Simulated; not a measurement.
# CaB6I, PBE: a self-consistent calculation at fixed positions

Program: an electronic-structure code (development build), plane waves with its own PAW datasets. The cell is a crystal's, with a point defect. It was generated, and needn't be a real material.

## Input

Lengths are in Å, energies in eV and positions fractional. Keys for the starting density, mixing and convergence are left out.

```yaml
crystal:
  lattice:
    - [4.845299, 0.000844, 0.140385]
    - [0.000844, 4.867897, -0.045957]
    - [0.140385, -0.045957, 4.994223]
  atoms:
    - { symbol: Ca, position: [0.512168, 0.514133, 0.504737] }
    - { symbol: B, position: [0.002334, 0.983982, 0.273928] }
    - { symbol: B, position: [0.999258, 0.01049, 0.699716] }
    - { symbol: B, position: [0.29277, 0.006587, 0.009131] }
    - { symbol: B, position: [0.719556, 0.00421, 0.001281] }
    - { symbol: B, position: [0.002394, 0.289676, 0.998483] }
    - { symbol: B, position: [0.001552, 0.718658, 0.995235] }
    - { symbol: I, position: [0.001588, 0.534745, 0.707722] }
kpoints:
  mp_grid: { grid: [4, 4, 4], shift: [0.0, 0.0, 0.0] }
magnetization:
  spin_polarized: false
scf:
  occupations: { method: tetrahedron }
  lower_state_search: "off"
hamiltonian:
  pseudopotentials: { kind: paw }
  xc: pbe
total_charge: -2
basis:
  ecutwfc: 420
```

## Result

- Free energy: -10232.5275 eV per cell, -1279.0659 eV per atom (its zero depends on the PAW datasets)
- Valence electrons: 47
- k-points at the start of the run: 36
- Spin: not polarised

Electrons near each atom are the smooth valence density's integral over a sphere (radii in Å: Ca 1.40, B 1.15, I 1.40). The spheres may overlap, only waves up to 11 Å⁻¹ are summed, and the values aren't ionic charges.

| Atom | Electrons |
|---|---|
| Ca 1 | 8.83 |
| B 2 | 2.81 |
| B 3 | 2.90 |
| B 4 | 2.79 |
| B 5 | 2.84 |
| B 6 | 3.35 |
| B 7 | 3.93 |
| I 8 | 16.41 |

Long-wave Fourier components of the smooth valence density, as its integral over the cell times exp(-iG·r), in electrons:

| h k l | d, Å | Re | Im |
|---|---|---|---|
| 0 0 1 | 4.987 | -3.19 | 13.3 |
| 0 1 0 | 4.867 | -12.9 | 3.57 |
| 1 0 0 | 4.839 | 14.0 | 0.41 |
| 1 0 1 | 3.577 | 5.18 | 10.4 |
| 0 1 -1 | 3.516 | 13.2 | 9.79 |
| 0 1 1 | 3.451 | 8.71 | -12.2 |
| 1 1 0 | 3.434 | -3.08 | 1.65 |
| 1 -1 0 | 3.430 | -2.98 | -2.34 |
| 1 0 -1 | 3.378 | 4.98 | -10.9 |
| 1 -1 1 | 2.900 | -3.08 | -8.62 |
| 1 1 1 | 2.865 | -6.69 | -8.45 |
| 1 1 -1 | 2.793 | -2.54 | 9.14 |
| 1 -1 -1 | 2.758 | -6.06 | 9.03 |
| 0 0 2 | 2.494 | -0.22 | -4.91 |

This state isn't known to be the ground state.
